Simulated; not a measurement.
# Co5Dy, r2SCAN +U: a self-consistent calculation at fixed positions

Program: an electronic-structure code (development build), plane waves with its own PAW datasets. The cell matches entry 1540135 of the Crystallography Open Database, at 1.038 times its volume per atom.

## Input

Lengths are in Å, energies in eV and positions fractional. Keys for the starting density, mixing and convergence are left out.

```yaml
crystal:
  lattice:
    - [4.97662227, 0.0, 0.0]
    - [-2.48831114, 4.30988042, 0.0]
    - [0.0, 0.0, 4.03920319]
  atoms:
    - { symbol: Co, position: [0.5, 0.0, 0.5], spin: 3.0 }
    - { symbol: Co, position: [0.5, 0.5, 0.5], spin: -3.0 }
    - { symbol: Co, position: [0.0, 0.5, 0.5], spin: 3.0 }
    - { symbol: Dy, position: [0.0, 0.0, 0.0], spin: -5.0 }
    - { symbol: Co, position: [0.3333, 0.6667, 0.0], spin: 3.0 }
    - { symbol: Co, position: [0.6666, 0.3333, 0.0], spin: -3.0 }
kpoints:
  mp_grid: { grid: [4, 4, 5], shift: [0.0, 0.0, 0.0] }
magnetization:
  spin_polarized: true
scf:
  occupations: { method: cold, width: 0.0326 }
hamiltonian:
  pseudopotentials: { kind: paw }
  xc: r2scan
  hubbard:
    projectors: all-electron-ortho-atomic
    sites: [{ species: Co, l: d, u_eff: 5.56 }]
basis:
  ecutwfc: 500
```

## Result

- Free energy: -36265.5528 eV per cell, -6044.2588 eV per atom (its zero depends on the PAW datasets)
- Energy extrapolated to zero smearing: -36265.5527 eV per cell
- Valence electrons: 105
- k-points at the start of the run: 42 (the crystal's symmetry wasn't imposed)
- Spin: collinear
- Total spin moment of the cell: about -3.6 μB

Electrons near each atom are the smooth valence density's integral over a sphere (radii in Å: Co 1.39, Dy 1.40). The spheres may overlap, only waves up to 11 Å⁻¹ are summed, and the values aren't ionic charges. The spin moments are the program's own, from other spheres that don't overlap.

| Atom | Electrons | Spin moment, μB |
|---|---|---|
| Co 1 | 16.88 | 1.86 |
| Co 2 | 16.86 | -1.92 |
| Co 3 | 16.87 | 1.81 |
| Dy 4 | 17.79 | -4.97 |
| Co 5 | 16.79 | 1.88 |
| Co 6 | 16.78 | -1.92 |

Long-wave Fourier components of the smooth valence density, as its integral over the cell times exp(-iG·r), in electrons:

| h k l | d, Å | Re | Im |
|---|---|---|---|
| 1 -1 0 | 4.310 | -13.7 | 0.01 |
| 1 0 0 | 4.310 | -13.7 | -0.01 |
| 0 1 0 | 4.310 | -13.7 | 0.00 |
| 0 0 1 | 4.039 | 0.76 | 0.00 |
| 1 -1 1 | 2.947 | 12.4 | 0.00 |
| 1 -1 -1 | 2.947 | 12.4 | 0.00 |
| 1 0 1 | 2.947 | 12.4 | -0.02 |
| 1 0 -1 | 2.947 | 12.4 | -0.02 |
| 0 1 1 | 2.947 | 12.4 | 0.00 |
| 0 1 -1 | 2.947 | 12.4 | 0.01 |
| 2 -1 0 | 2.488 | 22.1 | 0.04 |
| 1 -2 0 | 2.488 | 22.1 | 0.02 |
| 1 1 0 | 2.488 | 22.1 | 0.01 |
| 2 -2 0 | 2.155 | 29.8 | 0.00 |

A later search on this cell and these settings reached a lower state, so the state above isn't the ground state. An open f shell has many self-consistent states, and a run often ends in a higher one.
